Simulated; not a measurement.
# Er2Ir4Si4, r2SCAN: a self-consistent calculation at fixed positions

Program: an electronic-structure code (development build), plane waves with its own PAW datasets. The cell is a known structure type with other elements put in, then strained and with its atoms displaced. It was generated, and needn't be a real material.

## Input

Lengths are in Å, energies in eV and positions fractional. Keys for the starting density, mixing and convergence are left out.

```yaml
crystal:
  lattice:
    - [4.124151, 0.003962, -0.031382]
    - [0.003962, 4.149787, 0.002654]
    - [-0.075322, 0.00637, 9.787758]
  atoms:
    - { symbol: Er, position: [0.256313, 0.253904, 0.734619] }
    - { symbol: Er, position: [0.750819, 0.803151, 0.264653] }
    - { symbol: Ir, position: [0.266391, 0.272628, 0.382781] }
    - { symbol: Ir, position: [0.768823, 0.76564, 0.625861] }
    - { symbol: Si, position: [0.756019, 0.210709, 0.518991] }
    - { symbol: Si, position: [0.249357, 0.742876, 0.490905] }
    - { symbol: Si, position: [0.281038, 0.276455, 0.122004] }
    - { symbol: Si, position: [0.758865, 0.783377, 0.852691] }
    - { symbol: Ir, position: [0.741487, 0.257239, 0.989259] }
    - { symbol: Ir, position: [0.298654, 0.760849, 0.993837] }
kpoints:
  mp_grid: { grid: [5, 4, 2], shift: [0.5, 0.5, 0.5] }
magnetization:
  spin_polarized: false
scf:
  occupations: { method: fermi_dirac }
  lower_state_search: standard
hamiltonian:
  pseudopotentials: { kind: paw }
  xc: r2scan
basis:
  ecutwfc: 500
```

## Result

- Free energy: -74553.7952 eV per cell, -7455.3795 eV per atom (its zero depends on the PAW datasets)
- Energy extrapolated to zero smearing: -74553.3862 eV per cell
- Valence electrons: 128
- k-points at the start of the run: 20
- Spin: not polarised

Electrons near each atom are the smooth valence density's integral over a sphere (radii in Å: Er 1.40, Ir 1.40, Si 1.40). The spheres may overlap, only waves up to 11 Å⁻¹ are summed, and the values aren't ionic charges.

| Atom | Electrons |
|---|---|
| Er 1 | 20.01 |
| Er 2 | 19.96 |
| Ir 3 | 16.43 |
| Ir 4 | 16.68 |
| Si 5 | 4.21 |
| Si 6 | 4.07 |
| Si 7 | 3.92 |
| Si 8 | 4.15 |
| Ir 9 | 16.22 |
| Ir 10 | 16.21 |

Long-wave Fourier components of the smooth valence density, as its integral over the cell times exp(-iG·r), in electrons:

| h k l | d, Å | Re | Im |
|---|---|---|---|
| 0 0 1 | 9.787 | 2.57 | 2.94 |
| 0 0 2 | 4.893 | -3.12 | 2.29 |
| 0 1 0 | 4.150 | 5.50 | -0.86 |
| 1 0 0 | 4.124 | -5.14 | 0.59 |
| 0 1 1 | 3.822 | 13.3 | -2.92 |
| 1 0 -1 | 3.821 | -17.5 | -0.38 |
| 0 1 -1 | 3.819 | -13.5 | 3.53 |
| 1 0 1 | 3.780 | 8.33 | 2.17 |
| 0 0 3 | 3.262 | 39.5 | 1.98 |
| 1 0 -2 | 3.177 | -16.0 | 1.02 |
| 0 1 2 | 3.167 | 8.92 | -1.89 |
| 0 1 -2 | 3.163 | -17.4 | 0.59 |
| 1 0 2 | 3.130 | 9.25 | -3.42 |
| 1 1 0 | 2.928 | -27.8 | 7.68 |

This state isn't known to be the ground state.
